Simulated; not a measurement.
# Ba2O6NaOs, a composed functional: a self-consistent calculation at fixed positions

Program: an electronic-structure code (development build), plane waves with its own PAW datasets. The cell is strained, with displaced atoms. It was generated, and needn't be a real material.

## Input

Lengths are in Å, energies in eV and positions fractional. Keys for the starting density, mixing and convergence are left out.

```yaml
crystal:
  lattice:
    - [-0.128879, 4.118743, 3.9752]
    - [4.014678, -0.075934, 3.922255]
    - [3.973025, 4.024145, -0.034281]
  atoms:
    - { symbol: Ba, position: [0.270205, 0.251367, 0.227701] }
    - { symbol: Ba, position: [0.734665, 0.737684, 0.769499] }
    - { symbol: O, position: [0.763368, 0.223111, 0.229768] }
    - { symbol: O, position: [0.221792, 0.750222, 0.239281] }
    - { symbol: O, position: [0.221304, 0.768475, 0.791996] }
    - { symbol: O, position: [0.763965, 0.243292, 0.765831] }
    - { symbol: O, position: [0.231348, 0.213842, 0.768315] }
    - { symbol: O, position: [0.796123, 0.772448, 0.21192] }
    - { symbol: Na, position: [0.511377, 0.47525, 0.506202] }
    - { symbol: Os, position: [0.031605, 0.988288, 0.978167] }
kpoints:
  mp_grid: { grid: [2, 2, 2], shift: [0, 0, 0] }
magnetization:
  spin_polarized: false
scf:
  occupations: { method: fermi_dirac }
hamiltonian:
  pseudopotentials: { kind: paw }
  xc:
    exchange: pbe
    correlation: pbe
    exx: { coeff: 0.489, omega: 0.257 }
basis:
  ecutwfc: 420
```

## Result

The hybrid ran on the mesh above. Its free energy and density were then corrected to a 4×4×4 mesh, by adding the change that a PBE run showed between the two meshes.

- Free energy: -28195.2626 eV per cell, -2819.5263 eV per atom (its zero depends on the PAW datasets)
- Valence electrons: 81
- k-points at the start of the run: 8
- Spin: not polarised

Electrons near each atom are the smooth valence density's integral over a sphere (radii in Å: Ba 1.40, O 0.95, Na 1.40, Os 1.40). The spheres may overlap, only waves up to 11 Å⁻¹ are summed, and the values aren't ionic charges.

| Atom | Electrons |
|---|---|
| Ba 1 | 7.38 |
| Ba 2 | 7.38 |
| O 3 | 5.77 |
| O 4 | 5.82 |
| O 5 | 6.04 |
| O 6 | 5.76 |
| O 7 | 5.96 |
| O 8 | 5.87 |
| Na 9 | 8.81 |
| Os 10 | 17.27 |

Long-wave Fourier components of the smooth valence density, as the integral over the cell of the density times exp(-iG·r), in electrons:

| h k l | d, Å | Re | Im |
|---|---|---|---|
| 1 0 0 | 4.774 | 7.79 | -1.54 |
| 0 1 0 | 4.690 | 7.52 | -0.33 |
| 0 0 1 | 4.631 | 10.6 | 1.68 |
| 1 1 1 | 4.577 | 10.9 | -0.07 |
| 1 0 1 | 4.107 | 18.3 | -2.21 |
| 0 1 1 | 4.055 | 18.6 | 4.27 |
| 1 1 0 | 3.965 | 19.3 | 0.95 |
| 1 -1 0 | 2.947 | 12.5 | -5.67 |
| 1 0 -1 | 2.866 | 12.9 | -2.33 |
| 2 1 1 | 2.858 | 13.2 | -1.38 |
| 0 1 -1 | 2.847 | 12.5 | 1.58 |
| 1 1 2 | 2.827 | 12.8 | 2.41 |
| 1 2 1 | 2.805 | 12.8 | 2.19 |
| 2 0 1 | 2.502 | 0.79 | -1.09 |

This state isn't known to be the ground state.
